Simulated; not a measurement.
# ZrCaSi2Au7, PBE: a self-consistent calculation at fixed positions

Program: an electronic-structure code (development build), plane waves with its own PAW datasets. The cell is a known structure type with other elements put in, at an estimated volume. It was generated, and needn't be a real material.

## Input

Lengths are in Å, energies in eV and positions fractional. Keys for the starting density, mixing and convergence are left out.

```yaml
crystal:
  lattice:
    - [4.01637, 5.075562, 0.0]
    - [4.01637, -5.075562, 0.0]
    - [1.113072, 0.0, -5.379545]
  atoms:
    - { symbol: Zr, position: [0.314, 0.686, 0.5] }
    - { symbol: Ca, position: [0.7063, 0.2937, 0.5] }
    - { symbol: Si, position: [0.2043, 0.2203, 0.0813] }
    - { symbol: Si, position: [0.7797, 0.7957, 0.9187] }
    - { symbol: Au, position: [0.9387, 0.0613, 0.0] }
    - { symbol: Au, position: [0.3734, 0.3734, 0.7804] }
    - { symbol: Au, position: [0.6266, 0.6266, 0.2196] }
    - { symbol: Au, position: [0.3434, 0.0336, 0.2595] }
    - { symbol: Au, position: [0.9664, 0.6566, 0.7405] }
    - { symbol: Au, position: [0.1179, 0.4101, 0.2897] }
    - { symbol: Au, position: [0.5899, 0.8821, 0.7103] }
kpoints:
  mp_grid: { grid: [3, 3, 4], shift: [0.5, 0.5, 0.0] }
magnetization:
  spin_polarized: false
scf:
  occupations: { method: fermi_dirac, width: 0.012 }
  lower_state_search: "off"
hamiltonian:
  pseudopotentials: { kind: paw }
  xc: pbe
basis:
  ecutwfc: 420
```

## Result

- Free energy: -99295.3468 eV per cell, -9026.8497 eV per atom (its zero depends on the PAW datasets)
- Energy extrapolated to zero smearing: -99295.3453 eV per cell
- Valence electrons: 163
- k-points at the start of the run: 14
- Spin: not polarised

Electrons near each atom are the smooth valence density's integral over a sphere (radii in Å: Zr 1.40, Ca 1.40, Si 1.40, Au 1.40). The spheres may overlap, only waves up to 11 Å⁻¹ are summed, and the values aren't ionic charges.

| Atom | Electrons |
|---|---|
| Zr 1 | 10.95 |
| Ca 2 | 8.76 |
| Si 3 | 8.72 |
| Si 4 | 8.72 |
| Au 5 | 18.62 |
| Au 6 | 18.41 |
| Au 7 | 18.41 |
| Au 8 | 18.36 |
| Au 9 | 18.36 |
| Au 10 | 18.43 |
| Au 11 | 18.43 |

Long-wave Fourier components of the smooth valence density, as its integral over the cell times exp(-iG·r), in electrons:

| h k l | d, Å | Re | Im |
|---|---|---|---|
| 0 1 0 | 6.218 | -7.34 | 7.51 |
| 1 0 0 | 6.218 | -7.34 | -7.51 |
| 0 0 1 | 5.380 | -0.22 | 0.00 |
| 1 -1 0 | 5.076 | 15.5 | 15.1 |
| 0 1 1 | 4.435 | 1.79 | -7.25 |
| 1 0 1 | 4.435 | 1.79 | 7.25 |
| 1 1 0 | 3.933 | -23.6 | 0.00 |
| 0 1 -1 | 3.780 | 27.5 | -6.86 |
| 1 0 -1 | 3.780 | 27.5 | 6.86 |
| 1 -1 1 | 3.692 | 31.0 | 2.93 |
| 1 -1 -1 | 3.692 | 31.0 | 2.93 |
| 1 1 1 | 3.534 | -35.9 | 0.00 |
| 0 2 0 | 3.109 | 9.29 | -2.72 |
| 2 0 0 | 3.109 | 9.29 | 2.72 |

This state isn't known to be the ground state.
